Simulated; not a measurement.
# Ni4Sr2, PBE: a self-consistent calculation at fixed positions

Program: an electronic-structure code (development build), plane waves with its own PAW datasets. The cell is a known structure type with other elements put in, then strained and with its atoms displaced. It was generated, and needn't be a real material.

## Input

Lengths are in Å, energies in eV and positions fractional. Keys for the starting density, mixing and convergence are left out.

```yaml
crystal:
  lattice:
    - [-0.018511, 3.712083, 3.678297]
    - [3.651131, 0.013747, 3.646039]
    - [3.683743, 3.712436, -0.018864]
  atoms:
    - { symbol: Ni, position: [0.509655, 0.445452, 0.540071] }
    - { symbol: Ni, position: [0.020348, 0.490332, 0.513297] }
    - { symbol: Ni, position: [0.50473, 0.432227, 0.016944] }
    - { symbol: Ni, position: [0.507217, 0.971937, 0.515152] }
    - { symbol: Sr, position: [0.109392, 0.172475, 0.093074] }
    - { symbol: Sr, position: [0.876672, 0.892653, 0.845229] }
kpoints:
  mp_grid: { grid: [4, 4, 4], shift: [0.0, 0.5, 0.5] }
magnetization:
  spin_polarized: false
scf:
  occupations: { method: fermi_dirac }
  lower_state_search: "off"
hamiltonian:
  pseudopotentials: { kind: paw }
  xc: pbe
basis:
  ecutwfc: 420
```

## Result

- Free energy: -30446.6242 eV per cell, -5074.4374 eV per atom (its zero depends on the PAW datasets)
- Energy extrapolated to zero smearing: -30446.5425 eV per cell
- Valence electrons: 92
- k-points at the start of the run: 32
- Spin: not polarised

Electrons near each atom are the smooth valence density's integral over a sphere (radii in Å: Ni 1.38, Sr 1.40). The spheres may overlap, only waves up to 11 Å⁻¹ are summed, and the values aren't ionic charges.

| Atom | Electrons |
|---|---|
| Ni 1 | 17.63 |
| Ni 2 | 17.59 |
| Ni 3 | 17.62 |
| Ni 4 | 17.57 |
| Sr 5 | 8.30 |
| Sr 6 | 8.31 |

Long-wave Fourier components of the smooth valence density, as its integral over the cell times exp(-iG·r), in electrons:

| h k l | d, Å | Re | Im |
|---|---|---|---|
| 0 0 1 | 4.274 | -21.5 | 6.84 |
| 1 0 0 | 4.274 | -21.5 | 0.56 |
| 1 1 1 | 4.245 | 20.8 | 1.88 |
| 0 1 0 | 4.224 | -20.9 | -11.6 |
| 1 0 1 | 3.705 | 0.28 | -1.36 |
| 0 1 1 | 3.676 | -0.25 | -4.88 |
| 1 1 0 | 3.671 | -2.02 | 9.03 |
| 1 0 -1 | 2.616 | 7.34 | 1.48 |
| 1 1 2 | 2.615 | -7.59 | 1.50 |
| 2 1 1 | 2.613 | -7.67 | -7.58 |
| 1 -1 0 | 2.605 | 5.51 | -3.51 |
| 0 1 -1 | 2.603 | 6.88 | -3.81 |
| 1 2 1 | 2.580 | -5.33 | 1.37 |
| 1 0 2 | 2.234 | -24.4 | 6.60 |

This state isn't known to be the ground state.
